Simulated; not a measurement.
# Sr2SbHfO6, PBE: a self-consistent calculation at fixed positions

Program: an electronic-structure code (development build), plane waves with its own PAW datasets. The cell is a known structure type with other elements put in, at an estimated volume. It was generated, and needn't be a real material.

## Input

Lengths are in Å, energies in eV and positions fractional. Keys for the starting density, mixing and convergence are left out.

```yaml
crystal:
  lattice:
    - [0.0, 5.670061, 0.0]
    - [5.670061, 0.0, 0.0]
    - [2.835031, 2.835031, -4.124287]
  atoms:
    - { symbol: Sr, position: [0.258, 0.758, 0.484] }
    - { symbol: Sr, position: [0.758, 0.258, 0.484] }
    - { symbol: Sb, position: [0.001, 0.001, 0.998] }
    - { symbol: Hf, position: [0.496, 0.496, 0.008] }
    - { symbol: O, position: [0.767, 0.767, 0.466] }
    - { symbol: O, position: [0.232, 0.232, 0.536] }
    - { symbol: O, position: [0.263, 0.263, 0.956] }
    - { symbol: O, position: [0.263, 0.781, 0.956] }
    - { symbol: O, position: [0.781, 0.781, 0.956] }
    - { symbol: O, position: [0.781, 0.263, 0.956] }
kpoints:
  mp_grid: { grid: [4, 4, 5], shift: [0.5, 0.5, 0.0] }
magnetization:
  spin_polarized: false
scf:
  occupations: { method: fermi_dirac, width: 0.057 }
  lower_state_search: "off"
hamiltonian:
  pseudopotentials: { kind: paw }
  xc: pbe
basis:
  ecutwfc: 420
```

## Result

- Free energy: -32707.2527 eV per cell, -3270.7253 eV per atom (its zero depends on the PAW datasets)
- Energy extrapolated to zero smearing: -32707.2284 eV per cell
- Valence electrons: 97
- k-points at the start of the run: 26
- Spin: not polarised

Electrons near each atom are the smooth valence density's integral over a sphere (radii in Å: Sr 1.40, Sb 1.40, Hf 1.40, O 0.95). The spheres may overlap, only waves up to 11 Å⁻¹ are summed, and the values aren't ionic charges.

| Atom | Electrons |
|---|---|
| Sr 1 | 8.03 |
| Sr 2 | 8.03 |
| Sb 3 | 14.50 |
| Hf 4 | 24.37 |
| O 5 | 5.76 |
| O 6 | 5.79 |
| O 7 | 5.79 |
| O 8 | 5.79 |
| O 9 | 5.79 |
| O 10 | 5.79 |

Long-wave Fourier components of the smooth valence density, as its integral over the cell times exp(-iG·r), in electrons:

| h k l | d, Å | Re | Im |
|---|---|---|---|
| 0 1 0 | 4.673 | -7.56 | -0.75 |
| 0 1 1 | 4.673 | -7.56 | 0.75 |
| 1 0 0 | 4.673 | -7.56 | -0.75 |
| 1 0 1 | 4.673 | -7.56 | 0.75 |
| 0 0 1 | 4.124 | 28.6 | 3.66 |
| 1 -1 0 | 4.009 | 29.0 | 0.00 |
| 1 1 1 | 4.009 | 29.0 | 0.00 |
| 1 -1 1 | 2.875 | 25.5 | 0.15 |
| 1 1 0 | 2.875 | 25.5 | -0.15 |
| 1 1 2 | 2.875 | 25.5 | 0.15 |
| 1 -1 -1 | 2.875 | 25.5 | -0.15 |
| 0 2 1 | 2.835 | 25.1 | 0.00 |
| 2 0 1 | 2.835 | 25.1 | 0.00 |
| 0 1 -1 | 2.474 | -9.33 | -1.62 |

This state isn't known to be the ground state.
